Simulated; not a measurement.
# Sn11O24, PBE +U: a self-consistent calculation at fixed positions

Program: an electronic-structure code (development build), plane waves with its own PAW datasets. The cell is a crystal's, with a point defect. It was generated, and needn't be a real material.

## Input

Lengths are in Å, energies in eV and positions fractional. Keys for the starting density, mixing and convergence are left out.

```yaml
crystal:
  lattice:
    - [4.7545118, 4.7545118, 0.0]
    - [-4.7545118, 4.7545118, 0.0]
    - [0.0, 0.0, 9.41393337]
  atoms:
    - { symbol: Sn, position: [0.0, 0.0, 0.333333333] }
    - { symbol: Sn, position: [0.0, 0.0, 0.666666667] }
    - { symbol: Sn, position: [0.5, 0.5, 0.0] }
    - { symbol: Sn, position: [0.5, 0.5, 0.333333333] }
    - { symbol: Sn, position: [0.5, 0.5, 0.666666667] }
    - { symbol: Sn, position: [0.5, 0.0, 0.166666667] }
    - { symbol: Sn, position: [0.5, 0.0, 0.5] }
    - { symbol: Sn, position: [0.5, 0.0, 0.833333333] }
    - { symbol: Sn, position: [0.0, 0.5, 0.166666667] }
    - { symbol: Sn, position: [0.0, 0.5, 0.5] }
    - { symbol: Sn, position: [0.0, 0.5, 0.833333333] }
    - { symbol: O, position: [0.304, 0.0, 0.0], spin: 1.0 }
    - { symbol: O, position: [0.304, 0.0, 0.333333333] }
    - { symbol: O, position: [0.304, 0.0, 0.666666667] }
    - { symbol: O, position: [0.804, 0.5, 0.0] }
    - { symbol: O, position: [0.804, 0.5, 0.333333333] }
    - { symbol: O, position: [0.804, 0.5, 0.666666667] }
    - { symbol: O, position: [0.696, 0.0, 0.0], spin: 1.0 }
    - { symbol: O, position: [0.696, 0.0, 0.333333333] }
    - { symbol: O, position: [0.696, 0.0, 0.666666667] }
    - { symbol: O, position: [0.196, 0.5, 0.0] }
    - { symbol: O, position: [0.196, 0.5, 0.333333333] }
    - { symbol: O, position: [0.196, 0.5, 0.666666667] }
    - { symbol: O, position: [0.5, 0.696, 0.166666667] }
    - { symbol: O, position: [0.5, 0.696, 0.5] }
    - { symbol: O, position: [0.5, 0.696, 0.833333333] }
    - { symbol: O, position: [0.0, 0.196, 0.166666667] }
    - { symbol: O, position: [0.0, 0.196, 0.5] }
    - { symbol: O, position: [0.0, 0.196, 0.833333333], spin: 1.0 }
    - { symbol: O, position: [0.5, 0.304, 0.166666667] }
    - { symbol: O, position: [0.5, 0.304, 0.5] }
    - { symbol: O, position: [0.5, 0.304, 0.833333333] }
    - { symbol: O, position: [0.0, 0.804, 0.166666667] }
    - { symbol: O, position: [0.0, 0.804, 0.5] }
    - { symbol: O, position: [0.0, 0.804, 0.833333333], spin: 1.0 }
kpoints:
  mp_grid: { grid: [3, 3, 2], shift: [0.5, 0.5, 0.0] }
magnetization:
  spin_polarized: true
scf:
  occupations: { method: fermi_dirac }
hamiltonian:
  pseudopotentials: { kind: paw }
  xc: pbe
  hubbard:
    projectors: all-electron-ortho-atomic
    sites: [{ species: O, l: p, u_eff: 7.28 }]
basis:
  ecutwfc: 420
```

## Result

- Free energy: -79809.5374 eV per cell, -2280.2725 eV per atom (its zero depends on the PAW datasets)
- Energy extrapolated to zero smearing: -79809.5374 eV per cell
- Valence electrons: 298
- k-points at the start of the run: 10 (the crystal's symmetry wasn't imposed)
- Spin: collinear

Electrons near each atom are the smooth valence density's integral over a sphere (radii in Å: Sn 1.40, O 0.95). The spheres may overlap, only waves up to 11 Å⁻¹ are summed, and the values aren't ionic charges. The spin moments are the program's own, from other spheres that don't overlap.

| Atom | Electrons | Spin moment, μB |
|---|---|---|
| Sn 1 | 12.66 | 0.00 |
| Sn 2 | 12.66 | 0.00 |
| Sn 3 | 12.66 | 0.00 |
| Sn 4 | 12.67 | 0.00 |
| Sn 5 | 12.68 | 0.00 |
| Sn 6 | 12.68 | -0.01 |
| Sn 7 | 12.67 | 0.00 |
| Sn 8 | 12.71 | -0.02 |
| Sn 9 | 12.69 | 0.00 |
| Sn 10 | 12.67 | 0.00 |
| Sn 11 | 12.68 | 0.00 |
| O 12 | 5.61 | 0.53 |
| O 13 | 5.88 | -0.01 |
| O 14 | 5.88 | 0.01 |
| O 15 | 5.87 | 0.00 |
| O 16 | 5.88 | 0.00 |
| O 17 | 5.89 | 0.00 |
| O 18 | 5.61 | 0.53 |
| O 19 | 5.88 | -0.01 |
| O 20 | 5.88 | 0.01 |
| O 21 | 5.87 | 0.00 |
| O 22 | 5.88 | 0.00 |
| O 23 | 5.89 | 0.00 |
| O 24 | 5.88 | -0.01 |
| O 25 | 5.88 | 0.00 |
| O 26 | 5.89 | -0.01 |
| O 27 | 5.52 | -0.82 |
| O 28 | 5.88 | 0.00 |
| O 29 | 5.52 | 0.83 |
| O 30 | 5.89 | -0.01 |
| O 31 | 5.89 | 0.00 |
| O 32 | 5.89 | -0.01 |
| O 33 | 5.75 | 0.02 |
| O 34 | 5.89 | 0.00 |
| O 35 | 5.52 | 0.83 |

Long-wave Fourier components of the smooth valence density, as its integral over the cell times exp(-iG·r), in electrons:

| h k l | d, Å | Re | Im |
|---|---|---|---|
| 0 0 1 | 9.414 | -12.9 | -0.30 |
| 0 1 0 | 6.724 | -12.1 | 0.32 |
| 1 0 0 | 6.724 | -12.2 | 0.00 |
| 0 1 1 | 5.472 | -10.9 | 0.06 |
| 0 1 -1 | 5.472 | -11.6 | 0.28 |
| 1 0 1 | 5.472 | -11.3 | -0.33 |
| 1 0 -1 | 5.472 | -11.3 | 0.33 |
| 1 1 0 | 4.755 | -10.6 | 0.34 |
| 1 -1 0 | 4.755 | -10.6 | -0.34 |
| 0 0 2 | 4.707 | -10.1 | -0.29 |
| 1 1 1 | 4.244 | -9.71 | 0.05 |
| 1 1 -1 | 4.244 | -10.3 | 0.23 |
| 1 -1 1 | 4.244 | -10.3 | -0.23 |
| 1 -1 -1 | 4.244 | -9.71 | -0.05 |

This state isn't known to be the ground state.
